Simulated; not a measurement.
# K2Au2S2, Hartree-Fock: a self-consistent calculation at fixed positions

Program: an electronic-structure code (development build), plane waves with its own PAW datasets. The cell matches entry 1510204 of the Crystallography Open Database, at 0.997 times its volume per atom.

## Input

Lengths are in Å, energies in eV and positions fractional. Keys for the starting density, mixing and convergence are left out.

```yaml
crystal:
  lattice:
    - [3.148684, 3.92087, 0.0]
    - [3.148684, -3.92087, 0.0]
    - [0.0, 0.0, -6.51314]
  atoms:
    - { symbol: K, position: [0.373, 0.627, 0.75] }
    - { symbol: K, position: [0.627, 0.373, 0.25] }
    - { symbol: Au, position: [0.0, 0.0, 0.0] }
    - { symbol: Au, position: [0.0, 0.0, 0.5] }
    - { symbol: S, position: [0.792, 0.208, 0.75] }
    - { symbol: S, position: [0.208, 0.792, 0.25] }
kpoints:
  mp_grid: { grid: [2, 2, 2], shift: [0, 0, 0] }
magnetization:
  spin_polarized: false
scf:
  occupations: { method: methfessel_paxton, width: 0.2532 }
hamiltonian:
  pseudopotentials: { kind: paw }
  xc: hf
basis:
  ecutwfc: 420
```

## Result

The hybrid ran on the mesh above. Its free energy and density were then corrected to a 4×4×3 mesh, by adding the change that a PBE run showed between the two meshes.

- Free energy: -30861.2136 eV per cell, -5143.5356 eV per atom (its zero depends on the PAW datasets)
- Valence electrons: 68
- k-points at the start of the run: 6
- Spin: not polarised

Electrons near each atom are the smooth valence density's integral over a sphere (radii in Å: K 1.40, Au 1.40, S 1.32). The spheres may overlap, only waves up to 11 Å⁻¹ are summed, and the values aren't ionic charges.

| Atom | Electrons |
|---|---|
| K 1 | 7.83 |
| K 2 | 7.83 |
| Au 3 | 18.04 |
| Au 4 | 18.04 |
| S 5 | 5.57 |
| S 6 | 5.57 |

Long-wave Fourier components of the smooth valence density, as its integral over the cell times exp(-iG·r), in electrons:

| h k l | d, Å | Re | Im |
|---|---|---|---|
| 0 1 0 | 4.910 | 24.2 | 0.00 |
| 1 0 0 | 4.910 | 24.2 | 0.00 |
| 1 -1 0 | 3.921 | 21.3 | 0.00 |
| 0 1 1 | 3.921 | -1.37 | 0.00 |
| 0 1 -1 | 3.921 | 1.37 | 0.00 |
| 1 0 1 | 3.921 | 1.37 | 0.00 |
| 1 0 -1 | 3.921 | -1.37 | 0.00 |
| 1 -1 1 | 3.359 | -14.1 | 0.00 |
| 1 -1 -1 | 3.359 | 14.1 | 0.00 |
| 0 0 2 | 3.257 | 8.14 | 0.00 |
| 1 1 0 | 3.149 | 40.5 | 0.00 |
| 0 1 2 | 2.714 | 26.9 | 0.00 |
| 0 1 -2 | 2.714 | 26.9 | 0.00 |
| 1 0 2 | 2.714 | 26.9 | 0.00 |

This state isn't known to be the ground state.
